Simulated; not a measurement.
# La3Co3Zn3Ti, r2SCAN +U: a self-consistent calculation at fixed positions

Program: an electronic-structure code (development build), plane waves with its own PAW datasets. The cell is a stack of two films. It was generated, and needn't be a real material.

## Input

Lengths are in Å, energies in eV and positions fractional. Keys for the starting density, mixing and convergence are left out.

```yaml
crystal:
  lattice:
    - [4.585086, -0.01547, -0.010908]
    - [-0.012848, 3.7959, -0.003357]
    - [-0.031321, -0.011605, 13.256137]
  atoms:
    - { symbol: La, position: [0.020087, 0.592635, 0.127118] }
    - { symbol: La, position: [0.584717, 0.524202, 0.330567] }
    - { symbol: La, position: [0.966048, 0.573791, 0.569513] }
    - { symbol: Co, position: [0.575818, 0.039804, 0.097176], spin: 3.0 }
    - { symbol: Co, position: [0.052439, 0.108827, 0.35295], spin: 3.0 }
    - { symbol: Co, position: [0.502617, 0.099976, 0.567488], spin: 3.0 }
    - { symbol: Zn, position: [0.521815, 0.028098, 0.904704] }
    - { symbol: Zn, position: [0.44097, 0.638362, 0.772688] }
    - { symbol: Zn, position: [0.95701, 0.697642, 0.88066] }
    - { symbol: Ti, position: [0.918079, 0.209058, 0.780911], spin: 1.0 }
kpoints:
  mp_grid: { grid: [4, 5, 2], shift: [0.5, 0.0, 0.5] }
magnetization:
  spin_polarized: true
scf:
  occupations: { method: fermi_dirac }
  lower_state_search: full
hamiltonian:
  pseudopotentials: { kind: paw }
  xc: r2scan
  hubbard: { projectors: atomic, sites: [{ species: Co, l: d, u_eff: 6.61 }] }
basis:
  ecutwfc: 500
```

## Result

- Free energy: -46661.5523 eV per cell, -4666.1552 eV per atom (its zero depends on the PAW datasets)
- Energy extrapolated to zero smearing: -46661.4463 eV per cell
- Valence electrons: 132
- k-points at the start of the run: 20
- Spin: collinear
- Total spin moment of the cell: about 3.2 μB

Electrons near each atom are the smooth valence density's integral over a sphere (radii in Å: La 1.40, Co 1.39, Zn 1.40, Ti 1.40). The spheres may overlap, only waves up to 11 Å⁻¹ are summed, and the values aren't ionic charges. The spin moments are the program's own, from other spheres that don't overlap.

| Atom | Electrons | Spin moment, μB |
|---|---|---|
| La 1 | 8.24 | -0.10 |
| La 2 | 8.26 | -0.07 |
| La 3 | 8.25 | 0.14 |
| Co 4 | 16.33 | 1.91 |
| Co 5 | 16.31 | 1.94 |
| Co 6 | 16.23 | -1.93 |
| Zn 7 | 11.38 | 0.00 |
| Zn 8 | 11.30 | 0.00 |
| Zn 9 | 11.62 | 0.03 |
| Ti 10 | 10.93 | 0.83 |

Long-wave Fourier components of the smooth valence density, as its integral over the cell times exp(-iG·r), in electrons:

| h k l | d, Å | Re | Im |
|---|---|---|---|
| 0 0 1 | 13.256 | 3.42 | 9.56 |
| 0 0 2 | 6.628 | -3.32 | 8.93 |
| 1 0 0 | 4.585 | -7.93 | 11.4 |
| 0 0 3 | 4.419 | -12.2 | -2.46 |
| 1 0 -1 | 4.340 | -3.35 | 15.2 |
| 1 0 1 | 4.327 | -6.93 | 1.13 |
| 0 1 0 | 3.796 | 22.9 | -7.92 |
| 1 0 -2 | 3.779 | -16.5 | -19.0 |
| 1 0 2 | 3.762 | -8.43 | 24.8 |
| 0 1 -1 | 3.651 | 11.0 | 20.6 |
| 0 1 1 | 3.647 | -4.99 | 7.16 |
| 0 0 4 | 3.314 | -32.7 | -39.9 |
| 0 1 -2 | 3.296 | 18.5 | 0.05 |
| 0 1 2 | 3.291 | 11.9 | -5.22 |

This state isn't known to be the ground state.
